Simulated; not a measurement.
# NiMo2Si2, a composed functional: a self-consistent calculation at fixed positions

Program: an electronic-structure code (development build), plane waves with its own PAW datasets. The cell is a known structure type with other elements put in, then strained and with its atoms displaced. It was generated, and needn't be a real material.

## Input

Lengths are in Å, energies in eV and positions fractional. Keys for the starting density, mixing and convergence are left out.

```yaml
crystal:
  lattice:
    - [0.064812, 0.083388, 3.557947]
    - [4.030021, -2.501839, 1.791365]
    - [3.949883, 2.478024, -1.64727]
  atoms:
    - { symbol: Ni, position: [0.979312, 0.003933, 0.995377] }
    - { symbol: Mo, position: [0.497875, 0.694041, 0.688105] }
    - { symbol: Mo, position: [0.528555, 0.265193, 0.324704] }
    - { symbol: Si, position: [0.81351, 0.695984, 0.317185] }
    - { symbol: Si, position: [0.179578, 0.303268, 0.694987] }
kpoints:
  mp_grid: { grid: [4, 3, 3], shift: [0, 0, 0] }
magnetization:
  spin_polarized: false
scf:
  occupations: { method: fermi_dirac }
hamiltonian:
  pseudopotentials: { kind: paw }
  xc:
    exchange: pbe
    correlation: pbe
    exx: { coeff: 0.257, omega: 0.272 }
basis:
  ecutwfc: 420
```

## Result

The hybrid ran on the mesh above. Its free energy and density were then corrected to a 6×4×4 mesh, by adding the change that a PBE run showed between the two meshes.

- Free energy: -17025.9242 eV per cell, -3405.1848 eV per atom (its zero depends on the PAW datasets)
- Valence electrons: 54
- k-points at the start of the run: 19
- Spin: not polarised

Electrons near each atom are the smooth valence density's integral over a sphere (radii in Å: Ni 1.38, Mo 1.40, Si 1.40). The spheres may overlap, only waves up to 11 Å⁻¹ are summed, and the values aren't ionic charges.

| Atom | Electrons |
|---|---|
| Ni 1 | 18.00 |
| Mo 2 | 12.62 |
| Mo 3 | 12.53 |
| Si 4 | 4.26 |
| Si 5 | 4.30 |

Long-wave Fourier components of the smooth valence density, as its integral over the cell times exp(-iG·r), in electrons:

| h k l | d, Å | Re | Im |
|---|---|---|---|
| 0 1 0 | 4.286 | 9.64 | -0.97 |
| 0 0 1 | 4.258 | 5.38 | 0.87 |
| 0 1 1 | 3.988 | 3.74 | -1.47 |
| 1 1 0 | 3.291 | 16.7 | 1.68 |
| 1 0 -1 | 3.203 | 16.9 | 1.04 |
| 1 0 0 | 2.974 | -0.56 | 3.07 |
| 1 1 -1 | 2.845 | -0.33 | -0.15 |
| 0 1 -1 | 2.530 | 23.7 | 1.35 |
| 1 1 1 | 2.415 | 21.0 | 1.68 |
| 0 2 1 | 2.361 | 20.1 | 1.63 |
| 1 -1 -1 | 2.355 | 21.5 | -0.11 |
| 1 2 0 | 2.354 | 21.6 | 2.64 |
| 0 1 2 | 2.346 | 21.3 | 0.93 |
| 1 0 -2 | 2.280 | 19.5 | 0.84 |

This state isn't known to be the ground state.
